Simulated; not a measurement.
# Sc2Fe2O6, PBE: a self-consistent calculation at fixed positions

Program: an electronic-structure code (development build), plane waves with its own PAW datasets. The cell matches entry 4122825 of the Crystallography Open Database, at 0.974 times its volume per atom.

## Input

Lengths are in Å, energies in eV and positions fractional. Keys for the starting density, mixing and convergence are left out.

```yaml
crystal:
  lattice:
    - [2.575498, 4.460893, 0.0]
    - [-2.575498, 4.460893, 0.0]
    - [0.0, -2.973925, 4.604486]
  atoms:
    - { symbol: Sc, position: [0.2105, 0.2105, 0.6315] }
    - { symbol: Sc, position: [0.7105, 0.7105, 0.1315] }
    - { symbol: Fe, position: [0.0, 0.0, 0.0] }
    - { symbol: Fe, position: [0.5, 0.5, 0.5] }
    - { symbol: O, position: [0.1205, 0.3997, 0.3135] }
    - { symbol: O, position: [0.7933, 0.1205, 0.3135] }
    - { symbol: O, position: [0.3997, 0.7933, 0.3135] }
    - { symbol: O, position: [0.2933, 0.8997, 0.8135] }
    - { symbol: O, position: [0.8997, 0.6205, 0.8135] }
    - { symbol: O, position: [0.6205, 0.2933, 0.8135] }
kpoints:
  mp_grid: { grid: [4, 4, 4], shift: [0.0, 0.0, 0.5] }
magnetization:
  spin_polarized: false
scf:
  occupations: { method: fermi_dirac }
  lower_state_search: "off"
hamiltonian:
  pseudopotentials: { kind: paw }
  xc: pbe
basis:
  ecutwfc: 420
```

## Result

- Free energy: -16644.3863 eV per cell, -1664.4386 eV per atom (its zero depends on the PAW datasets)
- Energy extrapolated to zero smearing: -16644.1961 eV per cell
- Valence electrons: 90
- k-points at the start of the run: 10
- Spin: not polarised

Electrons near each atom are the smooth valence density's integral over a sphere (radii in Å: Sc 1.40, Fe 1.40, O 0.95). The spheres may overlap, only waves up to 11 Å⁻¹ are summed, and the values aren't ionic charges.

| Atom | Electrons |
|---|---|
| Sc 1 | 10.18 |
| Sc 2 | 10.18 |
| Fe 3 | 16.14 |
| Fe 4 | 16.14 |
| O 5 | 5.71 |
| O 6 | 5.71 |
| O 7 | 5.71 |
| O 8 | 5.71 |
| O 9 | 5.71 |
| O 10 | 5.71 |

Long-wave Fourier components of the smooth valence density, as its integral over the cell times exp(-iG·r), in electrons:

| h k l | d, Å | Re | Im |
|---|---|---|---|
| 0 1 -1 | 3.747 | 14.3 | 10.0 |
| 1 1 0 | 3.747 | 14.3 | -10.0 |
| 1 0 -1 | 3.747 | 14.3 | 10.0 |
| 0 1 1 | 2.731 | 24.7 | 9.37 |
| 1 1 -2 | 2.731 | 24.7 | -9.37 |
| 1 0 1 | 2.731 | 24.7 | 9.37 |
| 1 2 -1 | 2.575 | 20.1 | 0.00 |
| 1 -1 0 | 2.575 | 20.1 | 0.00 |
| 2 1 -1 | 2.575 | 20.1 | 0.00 |
| 0 0 2 | 2.302 | 3.20 | 5.69 |
| 1 2 0 | 2.248 | 16.1 | -6.77 |
| 1 2 -2 | 2.248 | -16.1 | -6.77 |
| 2 1 0 | 2.248 | -16.1 | 6.77 |
| 2 1 -2 | 2.248 | 16.1 | 6.77 |

This state isn't known to be the ground state.
